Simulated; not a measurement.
# EuCl2, r2SCAN +U with spin-orbit coupling: a self-consistent calculation at fixed positions

Program: an electronic-structure code (development build), plane waves with its own PAW datasets. The cell is a known structure type with other elements put in, at an estimated volume, with no exact symmetry. It was generated, and needn't be a real material.

## Input

Lengths are in Å, energies in eV and positions fractional. Keys for the starting density, mixing and convergence are left out.

```yaml
crystal:
  lattice:
    - [0.0, 3.48987091, 3.48987091]
    - [3.48987091, 0.0, 3.48987091]
    - [3.48987091, 3.48987091, 0.0]
  atoms:
    - { symbol: Eu, position: [0.010061102, 0.008802188, 0.986424311] }
    - { symbol: Cl, position: [0.247758978, 0.242179443, 0.24156872] }
    - { symbol: Cl, position: [0.746461177, 0.748221404, 0.758577703] }
kpoints:
  mp_grid: { grid: [5, 5, 5], shift: [0.0, 0.0, 0.0] }
magnetization:
  noncollinear: true
  spin_orbit: true
scf:
  occupations: { method: fermi_dirac, width: 0.0387 }
hamiltonian:
  pseudopotentials: { kind: paw_fr }
  xc: r2scan
  hubbard:
    projectors: all-electron-ortho-atomic
    sites: [{ species: Eu, l: f, u_eff: 2.42 }]
basis:
  ecutwfc: 500
```

## Result

- Free energy: -10928.1896 eV per cell, -3642.7299 eV per atom (its zero depends on the PAW datasets)
- Energy extrapolated to zero smearing: -10928.1645 eV per cell
- Valence electrons: 31
- k-points at the start of the run: 63
- Spin: spinor wavefunctions, with every site's spin moment under 0.01 μB

Electrons near each atom are the smooth valence density's integral over a sphere (radii in Å: Eu 1.40, Cl 1.28). The spheres may overlap, only waves up to 11 Å⁻¹ are summed, and the values aren't ionic charges.

| Atom | Electrons |
|---|---|
| Eu 1 | 14.74 |
| Cl 2 | 6.27 |
| Cl 3 | 6.27 |

Eigenvalues of the Hubbard occupation matrices (spin and orbital together):

- Eu 1 4f: 0.00 0.00 0.00 0.00 0.01 0.01 0.48 0.48 0.99 0.99 0.99 0.99 0.99 0.99

Long-wave Fourier components of the smooth valence density, as its integral over the cell times exp(-iG·r), in electrons:

| h k l | d, Å | Re | Im |
|---|---|---|---|
| 0 0 1 | 4.030 | 12.5 | 1.02 |
| 0 1 0 | 4.030 | 12.2 | -0.66 |
| 1 0 0 | 4.030 | 11.9 | -0.76 |
| 1 1 1 | 4.030 | 11.3 | -0.43 |
| 0 1 1 | 3.490 | 2.42 | 0.07 |
| 1 0 1 | 3.490 | 2.41 | 0.09 |
| 1 1 0 | 3.490 | 2.33 | -1.73 |
| 1 2 1 | 2.468 | 13.0 | -0.33 |
| 2 1 1 | 2.468 | 13.0 | -0.45 |
| 0 1 -1 | 2.468 | 13.0 | -0.98 |
| 1 0 -1 | 2.468 | 13.0 | -1.10 |
| 1 1 2 | 2.468 | 13.1 | 0.66 |
| 1 -1 0 | 2.468 | 13.1 | -0.13 |
| 0 1 2 | 2.104 | 6.12 | 0.74 |

A later search on this cell and these settings reached a lower state, so the state above isn't the ground state.
